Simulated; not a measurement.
# B2C4N2, a composed functional: a self-consistent calculation at fixed positions

Program: an electronic-structure code (development build), plane waves with its own PAW datasets. The cell is strained, with displaced atoms. It was generated, and needn't be a real material.

## Input

Lengths are in Å, energies in eV and positions fractional. Keys for the starting density, mixing and convergence are left out.

```yaml
crystal:
  lattice:
    - [2.564396, -0.000361, -0.001428]
    - [-0.000715, 5.080753, -0.005477]
    - [-0.002026, -0.003925, 3.646216]
  atoms:
    - { symbol: B, position: [0.489622, 0.001417, 0.102748] }
    - { symbol: B, position: [0.470031, 0.503306, 0.136159] }
    - { symbol: C, position: [0.98614, 0.994869, 0.862277] }
    - { symbol: C, position: [0.991119, 0.485468, 0.866357] }
    - { symbol: C, position: [0.004234, 0.246923, 0.636108] }
    - { symbol: C, position: [0.987389, 0.752441, 0.623813] }
    - { symbol: "N", position: [0.492888, 0.244667, 0.362725] }
    - { symbol: "N", position: [0.505971, 0.760609, 0.378911] }
kpoints:
  mp_grid: { grid: [7, 4, 5], shift: [0.0, 0.0, 0.5] }
magnetization:
  spin_polarized: false
scf:
  occupations: { method: fermi_dirac }
  lower_state_search: "off"
hamiltonian:
  pseudopotentials: { kind: paw }
  xc: { exchange: { rpw86: 0.79, slater: 0.21 }, correlation: pbesol }
basis:
  ecutwfc: 420
```

## Result

- Free energy: -2090.8040 eV per cell, -261.3505 eV per atom (its zero depends on the PAW datasets)
- Energy extrapolated to zero smearing: -2090.8040 eV per cell
- Valence electrons: 32
- k-points at the start of the run: 71
- Spin: not polarised

Electrons near each atom are the smooth valence density's integral over a sphere (radii in Å: B 1.15, C 1.06, N 1.02). The spheres may overlap, only waves up to 11 Å⁻¹ are summed, and the values aren't ionic charges.

| Atom | Electrons |
|---|---|
| B 1 | 4.36 |
| B 2 | 4.18 |
| C 3 | 4.82 |
| C 4 | 4.64 |
| C 5 | 4.49 |
| C 6 | 4.49 |
| N 7 | 5.35 |
| N 8 | 5.40 |

Long-wave Fourier components of the smooth valence density, as the integral over the cell of the density times exp(-iG·r), in electrons:

| h k l | d, Å | Re | Im |
|---|---|---|---|
| 0 1 0 | 5.081 | 0.56 | -0.19 |
| 0 0 1 | 3.646 | -2.34 | 0.32 |
| 0 1 -1 | 2.965 | -0.11 | -0.51 |
| 0 1 1 | 2.959 | -0.14 | -0.36 |
| 1 0 0 | 2.564 | -0.21 | 0.10 |
| 0 2 0 | 2.540 | -3.01 | 0.62 |
| 1 -1 0 | 2.290 | 0.17 | 0.27 |
| 1 1 0 | 2.289 | -0.55 | 0.05 |
| 1 0 -1 | 2.099 | 2.64 | -8.51 |
| 1 0 1 | 2.096 | 1.96 | 8.44 |
| 0 2 -1 | 2.087 | 8.10 | -2.52 |
| 0 2 1 | 2.082 | 7.70 | 2.76 |
| 1 1 -1 | 1.940 | -0.04 | -0.08 |
| 1 -1 -1 | 1.939 | 0.06 | -0.09 |

This state isn't known to be the ground state.
